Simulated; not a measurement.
# IrNaO2, PBE: a self-consistent calculation at fixed positions

Program: an electronic-structure code (development build), plane waves with its own PAW datasets. The cell is a known structure type with other elements put in, then strained and with its atoms displaced. It was generated, and needn't be a real material.

## Input

Lengths are in Å, energies in eV and positions fractional. Keys for the starting density, mixing and convergence are left out.

```yaml
crystal:
  lattice:
    - [1.501523, 2.600137, -0.014273]
    - [-1.482489, 2.589148, -0.004672]
    - [-0.023833, -1.74968, 5.465432]
  atoms:
    - { symbol: Ir, position: [0.542999, 0.488245, 0.492079] }
    - { symbol: Na, position: [0.071364, 0.97943, 0.02449] }
    - { symbol: O, position: [0.234449, 0.272258, 0.709021] }
    - { symbol: O, position: [0.765003, 0.704418, 0.291867] }
kpoints:
  mp_grid: { grid: [7, 7, 4], shift: [0.5, 0.0, 0.5] }
magnetization:
  spin_polarized: false
scf:
  occupations: { method: fermi_dirac }
  lower_state_search: "off"
hamiltonian:
  pseudopotentials: { kind: paw }
  xc: pbe
basis:
  ecutwfc: 420
```

## Result

- Free energy: -14554.0697 eV per cell, -3638.5174 eV per atom (its zero depends on the PAW datasets)
- Energy extrapolated to zero smearing: -14554.0681 eV per cell
- Valence electrons: 38
- k-points at the start of the run: 98
- Spin: not polarised

Electrons near each atom are the smooth valence density's integral over a sphere (radii in Å: Ir 1.40, Na 1.40, O 0.95). The spheres may overlap, only waves up to 11 Å⁻¹ are summed, and the values aren't ionic charges.

| Atom | Electrons |
|---|---|
| Ir 1 | 16.60 |
| Na 2 | 8.62 |
| O 3 | 5.72 |
| O 4 | 5.83 |

Long-wave Fourier components of the smooth valence density, as its integral over the cell times exp(-iG·r), in electrons:

| h k l | d, Å | Re | Im |
|---|---|---|---|
| 0 0 1 | 5.459 | -9.15 | -1.91 |
| 0 0 2 | 2.729 | 7.73 | -0.99 |
| 1 1 -1 | 2.566 | 0.89 | 1.21 |
| 1 0 0 | 2.559 | -1.73 | -0.49 |
| 0 1 0 | 2.548 | -3.82 | 0.06 |
| 1 0 -1 | 2.480 | 5.87 | -4.37 |
| 1 1 0 | 2.468 | 6.07 | -4.06 |
| 0 1 -1 | 2.458 | 6.98 | 1.37 |
| 1 1 -2 | 2.199 | 17.6 | -1.59 |
| 0 1 1 | 2.184 | 19.0 | 1.18 |
| 1 0 1 | 2.183 | 17.5 | -4.66 |
| 1 0 -2 | 2.043 | 2.21 | 1.43 |
| 1 1 1 | 2.027 | -0.33 | -1.51 |
| 0 1 -2 | 2.024 | 2.97 | 2.73 |

This state isn't known to be the ground state.
